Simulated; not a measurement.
# Sm2P2, PBE +U: a self-consistent calculation at fixed positions

Program: an electronic-structure code (development build), plane waves with its own PAW datasets. The cell is a known structure type with other elements put in, at an estimated volume. It was generated, and needn't be a real material.

## Input

Lengths are in Å, energies in eV and positions fractional. Keys for the starting density, mixing and convergence are left out.

```yaml
crystal:
  lattice:
    - [5.71996017, 2.85998009, 2.85998009]
    - [2.85998009, 5.71996017, 2.85998009]
    - [2.85998009, 2.85998009, 5.71996017]
  atoms:
    - { symbol: Sm, position: [0.0, 0.0, 0.0], spin: 5.0 }
    - { symbol: Sm, position: [0.5, 0.5, 0.5], spin: -5.0 }
    - { symbol: P, position: [0.25, 0.25, 0.25] }
    - { symbol: P, position: [0.75, 0.75, 0.75] }
kpoints:
  mp_grid: { grid: [5, 5, 5], shift: [0.0, 0.0, 0.0] }
magnetization:
  spin_polarized: true
scf:
  occupations: { method: fermi_dirac, width: 0.0355 }
hamiltonian:
  pseudopotentials: { kind: paw }
  xc: pbe
  hubbard:
    projectors: all-electron-ortho-atomic
    sites: [{ species: Sm, l: f, u_eff: 3.06 }]
basis:
  ecutwfc: 420
```

## Result

- Free energy: -18004.1974 eV per cell, -4501.0493 eV per atom (its zero depends on the PAW datasets)
- Energy extrapolated to zero smearing: -18004.1930 eV per cell
- Valence electrons: 42
- k-points at the start of the run: 63 (the crystal's symmetry wasn't imposed)
- Spin: collinear
- Total spin moment of the cell: about 0.0 μB

Electrons near each atom are the smooth valence density's integral over a sphere (radii in Å: Sm 1.40, P 1.39). The spheres may overlap, only waves up to 11 Å⁻¹ are summed, and the values aren't ionic charges. The spin moments are the program's own, from other spheres that don't overlap.

| Atom | Electrons | Spin moment, μB |
|---|---|---|
| Sm 1 | 13.68 | 5.15 |
| Sm 2 | 13.68 | -5.15 |
| P 3 | 4.62 | 0.00 |
| P 4 | 4.62 | 0.00 |

Long-wave Fourier components of the smooth valence density, as its integral over the cell times exp(-iG·r), in electrons:

| h k l | d, Å | Re | Im |
|---|---|---|---|
| 2 2 2 | 3.302 | 14.3 | 0.00 |
| 0 1 1 | 3.302 | 14.3 | 0.00 |
| 1 0 1 | 3.302 | 14.3 | 0.00 |
| 1 1 0 | 3.302 | 14.3 | 0.00 |
| 1 1 2 | 2.860 | 19.7 | 0.00 |
| 1 2 1 | 2.860 | 19.7 | 0.00 |
| 2 1 1 | 2.860 | 19.7 | 0.00 |
| 3 2 3 | 2.022 | 11.0 | 0.00 |
| 2 3 3 | 2.022 | 11.0 | 0.00 |
| 3 3 2 | 2.022 | 11.0 | 0.00 |
| 0 1 -1 | 2.022 | 11.0 | 0.00 |
| 1 0 -1 | 2.022 | 11.0 | 0.00 |
| 1 -1 0 | 2.022 | 11.0 | 0.00 |
| 3 3 4 | 1.725 | 7.67 | 0.00 |

This state isn't known to be the ground state. An open f shell has many self-consistent states, and a run often ends in a higher one.
